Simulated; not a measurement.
# Al2LuPb2, r2SCAN: a self-consistent calculation at fixed positions

Program: an electronic-structure code (development build), plane waves with its own PAW datasets. The cell is a known structure type with other elements put in, at an estimated volume. It was generated, and needn't be a real material.

## Input

Lengths are in Å, energies in eV and positions fractional. Keys for the starting density, mixing and convergence are left out.

```yaml
crystal:
  lattice:
    - [4.587373, 0.0, 0.0]
    - [-2.293687, 3.972786, 0.0]
    - [0.0, 0.0, 7.294585]
  atoms:
    - { symbol: Al, position: [0.3333, 0.6667, 0.6415] }
    - { symbol: Al, position: [0.6667, 0.3333, 0.3585] }
    - { symbol: Lu, position: [0.0, 0.0, 0.0] }
    - { symbol: Pb, position: [0.3333, 0.6667, 0.25137] }
    - { symbol: Pb, position: [0.6667, 0.3333, 0.74863] }
kpoints:
  mp_grid: { grid: [5, 5, 3], shift: [0.0, 0.0, 0.5] }
magnetization:
  spin_polarized: false
scf:
  occupations: { method: fermi_dirac }
  lower_state_search: "off"
hamiltonian:
  pseudopotentials: { kind: paw }
  xc: r2scan
basis:
  ecutwfc: 500
```

## Result

- Free energy: -39666.0359 eV per cell, -7933.2072 eV per atom (its zero depends on the PAW datasets)
- Energy extrapolated to zero smearing: -39666.0090 eV per cell
- Valence electrons: 59
- k-points at the start of the run: 24
- Spin: not polarised

Electrons near each atom are the smooth valence density's integral over a sphere (radii in Å: Al 1.40, Lu 1.40, Pb 1.40). The spheres may overlap, only waves up to 11 Å⁻¹ are summed, and the values aren't ionic charges.

| Atom | Electrons |
|---|---|
| Al 1 | 1.93 |
| Al 2 | 1.93 |
| Lu 3 | 22.67 |
| Pb 4 | 12.31 |
| Pb 5 | 12.31 |

Long-wave Fourier components of the smooth valence density, as its integral over the cell times exp(-iG·r), in electrons:

| h k l | d, Å | Re | Im |
|---|---|---|---|
| 0 0 1 | 7.295 | 19.9 | 0.00 |
| 0 1 0 | 3.973 | 8.87 | 0.00 |
| 1 0 0 | 3.973 | 8.87 | 0.00 |
| 1 -1 0 | 3.973 | 8.85 | 0.00 |
| 0 0 2 | 3.647 | 0.41 | 0.00 |
| 0 1 1 | 3.489 | 33.0 | 0.00 |
| 0 1 -1 | 3.489 | 5.06 | 0.00 |
| 1 0 1 | 3.489 | 5.06 | 0.00 |
| 1 0 -1 | 3.489 | 33.0 | 0.00 |
| 1 -1 1 | 3.489 | 33.0 | 0.00 |
| 1 -1 -1 | 3.489 | 5.07 | 0.00 |
| 0 1 2 | 2.687 | 22.8 | 0.00 |
| 0 1 -2 | 2.687 | 22.5 | 0.00 |
| 1 0 2 | 2.687 | 22.5 | 0.00 |

This state isn't known to be the ground state.
